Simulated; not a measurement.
# LaH2O4I, PBE: a self-consistent calculation at fixed positions

Program: an electronic-structure code (development build), plane waves with its own PAW datasets. The cell is a known structure type with other elements put in, at an estimated volume. It was generated, and needn't be a real material.

## Input

Lengths are in Å, energies in eV and positions fractional. Keys for the starting density, mixing and convergence are left out.

```yaml
crystal:
  lattice:
    - [3.535083, 0.0, 0.0]
    - [0.0, 3.535083, 0.0]
    - [0.0, 0.0, 8.531557]
  atoms:
    - { symbol: La, position: [0.0, 0.0, 0.0] }
    - { symbol: H, position: [0.5, 0.5, 0.7344] }
    - { symbol: H, position: [0.5, 0.5, 0.2656] }
    - { symbol: O, position: [0.5, 0.0, 0.847] }
    - { symbol: O, position: [0.0, 0.5, 0.847] }
    - { symbol: O, position: [0.5, 0.0, 0.153] }
    - { symbol: O, position: [0.0, 0.5, 0.153] }
    - { symbol: I, position: [0.0, 0.0, 0.5] }
kpoints:
  mp_grid: { grid: [5, 5, 2], shift: [0.5, 0.5, 0.5] }
magnetization:
  spin_polarized: false
scf:
  occupations: { method: fermi_dirac }
  lower_state_search: "off"
hamiltonian:
  pseudopotentials: { kind: paw }
  xc: pbe
basis:
  ecutwfc: 420
```

## Result

- Free energy: -16052.0977 eV per cell, -2006.5122 eV per atom (its zero depends on the PAW datasets)
- Energy extrapolated to zero smearing: -16051.9364 eV per cell
- Valence electrons: 54
- k-points at the start of the run: 6
- Spin: not polarised

Electrons near each atom are the smooth valence density's integral over a sphere (radii in Å: La 1.40, H 0.66, O 0.95, I 1.40). The spheres may overlap, only waves up to 11 Å⁻¹ are summed, and the values aren't ionic charges.

| Atom | Electrons |
|---|---|
| La 1 | 8.98 |
| H 2 | 0.31 |
| H 3 | 0.31 |
| O 4 | 5.51 |
| O 5 | 5.51 |
| O 6 | 5.51 |
| O 7 | 5.51 |
| I 8 | 14.88 |

Long-wave Fourier components of the smooth valence density, as its integral over the cell times exp(-iG·r), in electrons:

| h k l | d, Å | Re | Im |
|---|---|---|---|
| 0 0 1 | 8.532 | 6.94 | 0.00 |
| 0 0 2 | 4.266 | 10.7 | 0.00 |
| 0 1 0 | 3.535 | 15.7 | 0.00 |
| 1 0 0 | 3.535 | 15.7 | 0.00 |
| 0 1 1 | 3.266 | -5.97 | 0.00 |
| 0 1 -1 | 3.266 | -5.97 | 0.00 |
| 1 0 1 | 3.266 | -5.97 | 0.00 |
| 1 0 -1 | 3.266 | -5.97 | 0.00 |
| 0 0 3 | 2.844 | -22.0 | 0.00 |
| 0 1 2 | 2.722 | 13.4 | 0.00 |
| 0 1 -2 | 2.722 | 13.4 | 0.00 |
| 1 0 2 | 2.722 | 13.4 | 0.00 |
| 1 0 -2 | 2.722 | 13.4 | 0.00 |
| 1 1 0 | 2.500 | -3.44 | 0.00 |

This state isn't known to be the ground state.
